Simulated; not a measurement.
# Na6Ga4, PBE: a self-consistent calculation at fixed positions

Program: an electronic-structure code (development build), plane waves with its own PAW datasets. The cell is a known structure type with other elements put in, at an estimated volume. It was generated, and needn't be a real material.

## Input

Lengths are in Å, energies in eV and positions fractional. Keys for the starting density, mixing and convergence are left out.

```yaml
crystal:
  lattice:
    - [0.0, 0.0, 4.588761]
    - [0.0, -6.288922, 2.294381]
    - [7.668061, 0.0, -2.294381]
  atoms:
    - { symbol: Na, position: [0.8107, 0.0, 0.0] }
    - { symbol: Na, position: [0.5607, 0.5, 0.5] }
    - { symbol: Na, position: [0.9391, 0.5332, 0.165] }
    - { symbol: Na, position: [0.3073, 0.4668, 0.835] }
    - { symbol: Na, position: [0.5241, 0.0332, 0.335] }
    - { symbol: Na, position: [0.2223, 0.9668, 0.665] }
    - { symbol: Ga, position: [0.5871, 0.7342, 0.9084] }
    - { symbol: Ga, position: [0.4129, 0.2658, 0.0916] }
    - { symbol: Ga, position: [0.4287, 0.2342, 0.5916] }
    - { symbol: Ga, position: [0.0713, 0.7658, 0.4084] }
kpoints:
  mp_grid: { grid: [4, 3, 3], shift: [0.5, 0.0, 0.5] }
magnetization:
  spin_polarized: false
scf:
  occupations: { method: fermi_dirac, width: 0.0403 }
  lower_state_search: "off"
hamiltonian:
  pseudopotentials: { kind: paw }
  xc: pbe
basis:
  ecutwfc: 420
```

## Result

- Free energy: -24041.1844 eV per cell, -2404.1184 eV per atom (its zero depends on the PAW datasets)
- Energy extrapolated to zero smearing: -24041.1750 eV per cell
- Valence electrons: 106
- k-points at the start of the run: 18
- Spin: not polarised

Electrons near each atom are the smooth valence density's integral over a sphere (radii in Å: Na 1.40, Ga 1.40). The spheres may overlap, only waves up to 11 Å⁻¹ are summed, and the values aren't ionic charges.

| Atom | Electrons |
|---|---|
| Na 1 | 8.61 |
| Na 2 | 8.61 |
| Na 3 | 8.63 |
| Na 4 | 8.63 |
| Na 5 | 8.63 |
| Na 6 | 8.63 |
| Ga 7 | 11.91 |
| Ga 8 | 11.91 |
| Ga 9 | 11.91 |
| Ga 10 | 11.91 |

Long-wave Fourier components of the smooth valence density, as its integral over the cell times exp(-iG·r), in electrons:

| h k l | d, Å | Re | Im |
|---|---|---|---|
| 0 1 -1 | 4.863 | -3.66 | 0.00 |
| 0 1 1 | 4.863 | -3.66 | 0.00 |
| 1 1 0 | 4.150 | -9.86 | 23.9 |
| 1 1 -1 | 4.150 | -23.9 | -9.86 |
| 1 0 0 | 4.150 | -23.9 | -9.87 |
| 1 0 -1 | 4.150 | -9.87 | 23.9 |
| 0 0 2 | 3.834 | 17.2 | 0.00 |
| 1 0 1 | 3.296 | 9.22 | 1.67 |
| 1 0 -2 | 3.296 | -1.67 | 9.23 |
| 1 1 1 | 3.296 | -1.67 | 9.21 |
| 1 1 -2 | 3.296 | 9.21 | 1.66 |
| 0 1 2 | 3.274 | -29.4 | 0.00 |
| 0 1 -2 | 3.274 | 29.4 | -0.01 |
| 0 2 0 | 3.144 | 1.73 | 0.00 |

This state isn't known to be the ground state.
